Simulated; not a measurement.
# Sb2In2, r2SCAN with spin-orbit coupling: a self-consistent calculation at fixed positions

Program: an electronic-structure code (development build), plane waves with its own PAW datasets. The cell matches entry 1525500 of the Crystallography Open Database, at 0.989 times its volume per atom.

## Input

Lengths are in Å, energies in eV and positions fractional. Keys for the starting density, mixing and convergence are left out.

```yaml
crystal:
  lattice:
    - [5.690129, 0.0, 0.0]
    - [0.0, 5.336489, 0.0]
    - [0.0, 0.0, 3.051272]
  atoms:
    - { symbol: Sb, position: [0.0, 0.5, 0.165] }
    - { symbol: Sb, position: [0.5, 0.0, 0.835] }
    - { symbol: In, position: [0.0, 0.0, 0.0] }
    - { symbol: In, position: [0.5, 0.5, 0.0] }
kpoints:
  mp_grid: { grid: [3, 4, 6], shift: [0.0, 0.5, 0.5] }
magnetization:
  noncollinear: true
  spin_orbit: true
scf:
  occupations: { method: fermi_dirac }
hamiltonian:
  pseudopotentials: { kind: paw_fr }
  xc: r2scan
basis:
  ecutwfc: 500
```

## Result

- Free energy: -24180.0091 eV per cell, -6045.0023 eV per atom (its zero depends on the PAW datasets)
- Energy extrapolated to zero smearing: -24179.9769 eV per cell
- Valence electrons: 56
- k-points at the start of the run: 12
- Spin: spinor wavefunctions, with every site's spin moment under 0.01 μB

Electrons near each atom are the smooth valence density's integral over a sphere (radii in Å: Sb 1.40, In 1.40). The spheres may overlap, only waves up to 11 Å⁻¹ are summed, and the values aren't ionic charges.

| Atom | Electrons |
|---|---|
| Sb 1 | 13.29 |
| Sb 2 | 13.29 |
| In 3 | 11.62 |
| In 4 | 11.62 |

Long-wave Fourier components of the smooth valence density, as its integral over the cell times exp(-iG·r), in electrons:

| h k l | d, Å | Re | Im |
|---|---|---|---|
| 1 1 0 | 3.893 | -3.11 | 0.00 |
| 1 -1 0 | 3.893 | -3.11 | 0.00 |
| 0 0 1 | 3.051 | 24.5 | 0.00 |
| 2 0 0 | 2.845 | 31.3 | 0.00 |
| 1 0 1 | 2.689 | 0.00 | -13.9 |
| 1 0 -1 | 2.689 | 0.00 | 13.9 |
| 0 2 0 | 2.668 | 29.5 | 0.00 |
| 0 1 1 | 2.649 | 0.00 | 13.7 |
| 0 1 -1 | 2.649 | 0.00 | -13.7 |
| 1 1 1 | 2.401 | 4.71 | 0.00 |
| 1 1 -1 | 2.401 | 4.71 | 0.00 |
| 1 -1 1 | 2.401 | 4.71 | 0.00 |
| 1 -1 -1 | 2.401 | 4.71 | 0.00 |
| 2 0 1 | 2.081 | 16.3 | 0.00 |

This state isn't known to be the ground state.
